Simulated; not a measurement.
# BrYbO4Bi2, a composed functional: a self-consistent calculation at fixed positions

Program: an electronic-structure code (development build), plane waves with its own PAW datasets. The cell is a crystal's, with a point defect. It was generated, and needn't be a real material.

## Input

Lengths are in Å, energies in eV and positions fractional. Keys for the starting density, mixing and convergence are left out.

```yaml
crystal:
  lattice:
    - [3.787077, -0.003616, -0.00114]
    - [-0.003616, 3.807062, 0.005818]
    - [-0.002695, 0.013754, 8.975356]
  atoms:
    - { symbol: Br, position: [0.984431, 0.99808, 0.500567] }
    - { symbol: Yb, position: [0.02569, 0.007597, 0.001783] }
    - { symbol: O, position: [0.484179, 0.012542, 0.859481] }
    - { symbol: O, position: [0.020074, 0.509758, 0.85195] }
    - { symbol: O, position: [0.508923, 0.00628, 0.136828] }
    - { symbol: O, position: [0.975758, 0.511685, 0.148169] }
    - { symbol: Bi, position: [0.54055, 0.471098, 0.727218] }
    - { symbol: Bi, position: [0.511816, 0.514898, 0.276154] }
kpoints:
  mp_grid: { grid: [5, 5, 2], shift: [0.0, 0.5, 0.5] }
magnetization:
  spin_polarized: false
scf:
  occupations: { method: fermi_dirac }
  lower_state_search: "off"
hamiltonian:
  pseudopotentials: { kind: paw }
  xc: { exchange: { rpw86: 0.45, rpbe: 0.55 }, correlation: pbesol }
basis:
  ecutwfc: 420
```

## Result

- Free energy: -43868.3780 eV per cell, -5483.5472 eV per atom (its zero depends on the PAW datasets)
- Energy extrapolated to zero smearing: -43868.2521 eV per cell
- Valence electrons: 85
- k-points at the start of the run: 25
- Spin: not polarised

Electrons near each atom are the smooth valence density's integral over a sphere (radii in Å: Br 1.40, Yb 1.40, O 0.95, Bi 1.40). The spheres may overlap, only waves up to 11 Å⁻¹ are summed, and the values aren't ionic charges.

| Atom | Electrons |
|---|---|
| Br 1 | 6.13 |
| Yb 2 | 22.24 |
| O 3 | 5.75 |
| O 4 | 5.74 |
| O 5 | 5.73 |
| O 6 | 5.75 |
| Bi 7 | 12.82 |
| Bi 8 | 12.78 |

Long-wave Fourier components of the smooth valence density, as its integral over the cell times exp(-iG·r), in electrons:

| h k l | d, Å | Re | Im |
|---|---|---|---|
| 0 0 1 | 8.975 | 26.7 | -0.10 |
| 0 0 2 | 4.488 | -0.94 | -0.09 |
| 0 1 0 | 3.807 | 3.48 | -1.58 |
| 1 0 0 | 3.787 | 3.32 | 0.46 |
| 0 1 1 | 3.509 | 20.0 | -0.84 |
| 0 1 -1 | 3.501 | 14.8 | -0.74 |
| 1 0 -1 | 3.490 | 16.2 | -3.68 |
| 1 0 1 | 3.488 | 16.3 | -3.69 |
| 0 0 3 | 2.992 | 4.14 | -1.01 |
| 0 1 2 | 2.908 | 33.7 | -0.94 |
| 0 1 -2 | 2.899 | 34.4 | 0.55 |
| 1 0 -2 | 2.895 | 29.4 | -3.92 |
| 1 0 2 | 2.893 | 33.8 | -5.25 |
| 1 -1 0 | 2.688 | 14.0 | -5.66 |

This state isn't known to be the ground state.
